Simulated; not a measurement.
# SSn, r2SCAN: a self-consistent calculation at fixed positions

Program: an electronic-structure code (development build), plane waves with its own PAW datasets. The cell matches entry 1537798 of the Crystallography Open Database, at 0.990 times its volume per atom.

## Input

Lengths are in Å, energies in eV and positions fractional. Keys for the starting density, mixing and convergence are left out.

```yaml
crystal:
  lattice:
    - [0.0, 2.89059801, 2.89059801]
    - [2.89059801, 0.0, 2.89059801]
    - [2.89059801, 2.89059801, 0.0]
  atoms:
    - { symbol: S, position: [0.0, 0.0, 0.0] }
    - { symbol: Sn, position: [0.5, 0.5, 0.5] }
kpoints:
  mp_grid: { grid: [5, 5, 5], shift: [0.0, 0.0, 0.0] }
magnetization:
  spin_polarized: false
scf:
  occupations: { method: fermi_dirac, width: 0.0141 }
  lower_state_search: "off"
hamiltonian:
  pseudopotentials: { kind: paw }
  xc: r2scan
basis:
  ecutwfc: 500
```

## Result

- Free energy: -6945.2665 eV per cell, -3472.6332 eV per atom (its zero depends on the PAW datasets)
- Energy extrapolated to zero smearing: -6945.2665 eV per cell
- Valence electrons: 20
- k-points at the start of the run: 10
- Spin: not polarised

Electrons near each atom are the smooth valence density's integral over a sphere (radii in Å: S 1.32, Sn 1.40). The spheres may overlap, only waves up to 11 Å⁻¹ are summed, and the values aren't ionic charges.

| Atom | Electrons |
|---|---|
| S 1 | 5.27 |
| Sn 2 | 12.01 |

Long-wave Fourier components of the smooth valence density, as its integral over the cell times exp(-iG·r), in electrons:

| h k l | d, Å | Re | Im |
|---|---|---|---|
| 0 1 0 | 3.338 | -5.69 | 0.00 |
| 1 0 0 | 3.338 | -5.69 | 0.00 |
| 0 0 1 | 3.338 | -5.69 | 0.00 |
| 1 1 1 | 3.338 | -5.69 | 0.00 |
| 0 1 1 | 2.891 | 10.3 | 0.00 |
| 1 0 1 | 2.891 | 10.3 | 0.00 |
| 1 1 0 | 2.891 | 10.3 | 0.00 |
| 1 -1 0 | 2.044 | 6.25 | 0.00 |
| 0 1 -1 | 2.044 | 6.25 | 0.00 |
| 1 0 -1 | 2.044 | 6.25 | 0.00 |
| 1 1 2 | 2.044 | 6.25 | 0.00 |
| 1 2 1 | 2.044 | 6.25 | 0.00 |
| 2 1 1 | 2.044 | 6.25 | 0.00 |
| 1 -1 1 | 1.743 | -4.02 | 0.00 |

This state isn't known to be the ground state.
